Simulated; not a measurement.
# CsCdCl3, a composed functional: a self-consistent calculation at fixed positions

Program: an electronic-structure code (development build), plane waves with its own PAW datasets. The cell matches entry 1010123 of the Crystallography Open Database, at 1.040 times its volume per atom.

## Input

Lengths are in Å, energies in eV and positions fractional. Keys for the starting density, mixing and convergence are left out.

```yaml
crystal:
  lattice:
    - [5.268687, 0.0, 0.0]
    - [0.0, 5.268687, 0.0]
    - [0.0, 0.0, 5.268687]
  atoms:
    - { symbol: Cs, position: [0.0, 0.0, 0.0] }
    - { symbol: Cd, position: [0.5, 0.5, 0.5] }
    - { symbol: Cl, position: [0.0, 0.5, 0.5] }
    - { symbol: Cl, position: [0.5, 0.0, 0.5] }
    - { symbol: Cl, position: [0.5, 0.5, 0.0] }
kpoints:
  mp_grid: { grid: [2, 2, 2], shift: [0, 0, 0] }
magnetization:
  spin_polarized: false
scf:
  occupations: { method: fermi_dirac }
hamiltonian:
  pseudopotentials: { kind: paw }
  xc: { preset: r2scan0, exx: 0.108 }
basis:
  ecutwfc: 500
```

## Result

The hybrid ran on the mesh above. Its free energy and density were then corrected to a 4×4×4 mesh, by adding the change that an r2SCAN run showed between the two meshes.

- Free energy: -17213.4399 eV per cell, -3442.6880 eV per atom (its zero depends on the PAW datasets)
- Valence electrons: 50
- k-points at the start of the run: 4
- Spin: not polarised

Electrons near each atom are the smooth valence density's integral over a sphere (radii in Å: Cs 1.40, Cd 1.40, Cl 1.28). The spheres may overlap, only waves up to 11 Å⁻¹ are summed, and the values aren't ionic charges.

| Atom | Electrons |
|---|---|
| Cs 1 | 6.68 |
| Cd 2 | 18.53 |
| Cl 3 | 6.24 |
| Cl 4 | 6.24 |
| Cl 5 | 6.24 |

Long-wave Fourier components of the smooth valence density, as its integral over the cell times exp(-iG·r), in electrons:

| h k l | d, Å | Re | Im |
|---|---|---|---|
| 0 0 1 | 5.269 | -16.8 | 0.00 |
| 0 1 0 | 5.269 | -16.8 | 0.00 |
| 1 0 0 | 5.269 | -16.8 | 0.00 |
| 0 1 1 | 3.725 | 14.8 | 0.00 |
| 0 1 -1 | 3.725 | 14.8 | 0.00 |
| 1 0 1 | 3.725 | 14.8 | 0.00 |
| 1 0 -1 | 3.725 | 14.8 | 0.00 |
| 1 1 0 | 3.725 | 14.8 | 0.00 |
| 1 -1 0 | 3.725 | 14.8 | 0.00 |
| 1 1 1 | 3.042 | 0.34 | 0.00 |
| 1 1 -1 | 3.042 | 0.34 | 0.00 |
| 1 -1 1 | 3.042 | 0.34 | 0.00 |
| 1 -1 -1 | 3.042 | 0.34 | 0.00 |
| 0 0 2 | 2.634 | 23.0 | 0.00 |

This state isn't known to be the ground state.
